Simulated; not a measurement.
# Cl6K2Mn, r2SCAN +U: a self-consistent calculation at fixed positions

Program: an electronic-structure code (development build), plane waves with its own PAW datasets. The cell is a slab in vacuum. It was generated, and needn't be a real material.

## Input

Lengths are in Å, energies in eV and positions fractional. Keys for the starting density, mixing and convergence are left out.

```yaml
crystal:
  lattice:
    - [6.78015, 0.0, 0.0]
    - [3.387654, -5.872933, 0.0]
    - [0.0, 0.0, 19.7537673]
  atoms:
    - { symbol: Cl, position: [0.991314, 0.49234, 0.5667757] }
    - { symbol: Cl, position: [0.314185, 0.344434, 0.4386457] }
    - { symbol: Cl, position: [0.326301, 0.8663, 0.43619446] }
    - { symbol: Cl, position: [0.993413, 0.026536, 0.56462831] }
    - { symbol: Cl, position: [0.483768, 0.009933, 0.56345817] }
    - { symbol: Cl, position: [0.851582, 0.318656, 0.44256665] }
    - { symbol: K, position: [0.519349, 0.486768, 0.56970233] }
    - { symbol: K, position: [0.831149, 0.835375, 0.43029767] }
    - { symbol: Mn, position: [0.167641, 0.159936, 0.49447277] }
kpoints:
  mp_grid: { grid: [3, 3, 1], shift: [0.0, 0.0, 0.0] }
magnetization:
  spin_polarized: true
scf:
  occupations: { method: fermi_dirac }
hamiltonian:
  pseudopotentials: { kind: paw }
  xc: r2scan
  hubbard:
    projectors: all-electron-ortho-atomic
    sites: [{ species: Mn, l: d, u_eff: 1.57 }]
efield:
  axis: 3
  dipole_correction: true
basis:
  ecutwfc: 500
```

## Result

- Free energy: -13503.3404 eV per cell, -1500.3712 eV per atom (its zero depends on the PAW datasets)
- Energy extrapolated to zero smearing: -13503.3398 eV per cell
- Valence electrons: 75
- k-points at the start of the run: 5
- Spin: collinear
- Total spin moment of the cell: about 3.0 μB

Electrons near each atom are the smooth valence density's integral over a sphere (radii in Å: Cl 1.28, K 1.40, Mn 1.40). The spheres may overlap, only waves up to 11 Å⁻¹ are summed, and the values aren't ionic charges. The spin moments are the program's own, from other spheres that don't overlap.

| Atom | Electrons | Spin moment, μB |
|---|---|---|
| Cl 1 | 6.20 | -0.08 |
| Cl 2 | 6.26 | -0.02 |
| Cl 3 | 6.34 | 0.01 |
| Cl 4 | 6.24 | -0.05 |
| Cl 5 | 6.23 | -0.04 |
| Cl 6 | 6.33 | -0.01 |
| K 7 | 7.80 | 0.00 |
| K 8 | 7.79 | 0.00 |
| Mn 9 | 15.00 | 2.86 |

Eigenvalues of the Hubbard occupation matrices (spin up; spin down):

- Mn 9 3d: 0.60 0.61 0.99 0.99 1.00; 0.10 0.12 0.12 0.35 0.36

Long-wave Fourier components of the smooth valence density, as the integral over the cell of the density times exp(-iG·r), in electrons:

| h k l | d, Å | Re | Im |
|---|---|---|---|
| 0 0 1 | 19.754 | -69.0 | 0.02 |
| 0 0 2 | 9.877 | 52.8 | 0.20 |
| 0 0 3 | 6.585 | -31.2 | -0.78 |
| 1 0 0 | 5.873 | 7.31 | -10.2 |
| 0 1 0 | 5.873 | 7.50 | -13.0 |
| 1 1 0 | 5.871 | -6.84 | -12.9 |
| 1 0 1 | 5.630 | -7.67 | 8.64 |
| 1 0 -1 | 5.630 | -6.67 | 11.8 |
| 0 1 1 | 5.629 | -6.31 | 10.8 |
| 0 1 -1 | 5.629 | -8.49 | 15.0 |
| 1 1 1 | 5.628 | 7.57 | 14.6 |
| 1 1 -1 | 5.628 | 5.80 | 11.0 |
| 1 0 2 | 5.048 | 7.72 | -7.35 |
| 1 0 -2 | 5.048 | 5.87 | -13.1 |

This state isn't known to be the ground state.
